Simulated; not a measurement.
# F6Na2Zr, r2SCAN: a self-consistent calculation at fixed positions

Program: an electronic-structure code (development build), plane waves with its own PAW datasets. The cell is a known structure type with other elements put in, at an estimated volume. It was generated, and needn't be a real material.

## Input

Lengths are in Å, energies in eV and positions fractional. Keys for the starting density, mixing and convergence are left out.

```yaml
crystal:
  lattice:
    - [5.587974, 0.0, 0.0]
    - [-2.793987, 4.83933, 0.0]
    - [0.0, 0.0, 4.372408]
  atoms:
    - { symbol: F, position: [0.167, 0.833, 0.206] }
    - { symbol: F, position: [0.167, 0.334, 0.206] }
    - { symbol: F, position: [0.666, 0.833, 0.206] }
    - { symbol: F, position: [0.833, 0.167, 0.794] }
    - { symbol: F, position: [0.334, 0.167, 0.794] }
    - { symbol: F, position: [0.833, 0.666, 0.794] }
    - { symbol: Na, position: [0.3333, 0.6667, 0.691] }
    - { symbol: Na, position: [0.6667, 0.3333, 0.309] }
    - { symbol: Zr, position: [0.0, 0.0, 0.0] }
kpoints:
  mp_grid: { grid: [4, 4, 4], shift: [0.0, 0.0, 0.5] }
magnetization:
  spin_polarized: false
scf:
  occupations: { method: fermi_dirac }
  lower_state_search: "off"
hamiltonian:
  pseudopotentials: { kind: paw }
  xc: r2scan
basis:
  ecutwfc: 500
```

## Result

- Free energy: -12042.2638 eV per cell, -1338.0293 eV per atom (its zero depends on the PAW datasets)
- Energy extrapolated to zero smearing: -12042.2638 eV per cell
- Valence electrons: 72
- k-points at the start of the run: 20
- Spin: not polarised

Electrons near each atom are the smooth valence density's integral over a sphere (radii in Å: F 0.96, Na 1.40, Zr 1.40). The spheres may overlap, only waves up to 11 Å⁻¹ are summed, and the values aren't ionic charges.

| Atom | Electrons |
|---|---|
| F 1 | 6.85 |
| F 2 | 6.85 |
| F 3 | 6.85 |
| F 4 | 6.85 |
| F 5 | 6.85 |
| F 6 | 6.85 |
| Na 7 | 8.11 |
| Na 8 | 8.11 |
| Zr 9 | 12.17 |

Long-wave Fourier components of the smooth valence density, as its integral over the cell times exp(-iG·r), in electrons:

| h k l | d, Å | Re | Im |
|---|---|---|---|
| 1 0 0 | 4.839 | 7.27 | 0.00 |
| 0 1 0 | 4.839 | 7.27 | 0.00 |
| 1 -1 0 | 4.839 | 7.27 | 0.00 |
| 0 0 1 | 4.372 | 13.1 | 0.00 |
| 1 0 1 | 3.244 | 11.8 | 0.00 |
| 1 0 -1 | 3.244 | 9.06 | 0.00 |
| 0 1 1 | 3.244 | 9.06 | 0.00 |
| 0 1 -1 | 3.244 | 11.8 | 0.00 |
| 1 -1 1 | 3.244 | 9.07 | 0.00 |
| 1 -1 -1 | 3.244 | 11.8 | 0.00 |
| 1 1 0 | 2.794 | 7.68 | 0.00 |
| 2 -1 0 | 2.794 | 7.68 | 0.00 |
| 1 -2 0 | 2.794 | 7.68 | 0.00 |
| 2 0 0 | 2.420 | -16.0 | 0.00 |

This state isn't known to be the ground state.
